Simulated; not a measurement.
# CuO, PBE: a self-consistent calculation at fixed positions

Program: an electronic-structure code (development build), plane waves with its own PAW datasets. The cell is a known structure type with other elements put in, at an estimated volume. It was generated, and needn't be a real material.

## Input

Lengths are in Å, energies in eV and positions fractional. Keys for the starting density, mixing and convergence are left out.

```yaml
crystal:
  lattice:
    - [0.0, 2.10753806, 2.10753806]
    - [2.10753806, 0.0, 2.10753806]
    - [2.10753806, 2.10753806, 0.0]
  atoms:
    - { symbol: Cu, position: [0.0, 0.0, 0.0], spin: -1.32 }
    - { symbol: O, position: [0.5, 0.5, 0.5] }
kpoints:
  mp_grid: { grid: [7, 7, 7], shift: [0.0, 0.0, 0.0] }
magnetization:
  spin_polarized: true
scf:
  occupations: { method: gaussian, width: 0.0964 }
  lower_state_search: "off"
hamiltonian:
  pseudopotentials: { kind: paw }
  xc: pbe
basis:
  ecutwfc: 420
```

## Result

- Free energy: -7190.9120 eV per cell, -3595.4560 eV per atom (its zero depends on the PAW datasets)
- Valence electrons: 25
- Spin: collinear
- Total spin moment of the cell: about -0.5 μB

Electrons near each atom are the smooth valence density's integral over a sphere (radii in Å: Cu 1.40, O 0.95). The spheres may overlap, only waves up to 11 Å⁻¹ are summed, and the values aren't ionic charges. The spin moments are the program's own, from other spheres that don't overlap.

| Atom | Electrons | Spin moment, μB |
|---|---|---|
| Cu 1 | 18.69 | -0.34 |
| O 2 | 5.62 | -0.20 |

Long-wave Fourier components of the smooth valence density, as its integral over the cell times exp(-iG·r), in electrons:

| h k l | d, Å | Re | Im |
|---|---|---|---|
| 0 0 1 | 2.434 | 9.27 | 0.00 |
| 0 1 0 | 2.434 | 9.27 | 0.00 |
| 1 0 0 | 2.434 | 9.27 | 0.00 |
| 1 1 1 | 2.434 | 9.27 | 0.00 |
| 0 1 1 | 2.107 | 15.1 | 0.00 |
| 1 0 1 | 2.107 | 15.1 | 0.00 |
| 1 1 0 | 2.107 | 15.1 | 0.00 |
| 0 1 -1 | 1.490 | 10.3 | 0.00 |
| 1 0 -1 | 1.490 | 10.3 | 0.00 |
| 1 1 2 | 1.490 | 10.3 | 0.00 |
| 1 2 1 | 1.490 | 10.3 | 0.00 |
| 1 -1 0 | 1.490 | 10.3 | 0.00 |
| 2 1 1 | 1.490 | 10.3 | 0.00 |
| 0 1 2 | 1.271 | 5.74 | 0.00 |

This state isn't known to be the ground state.
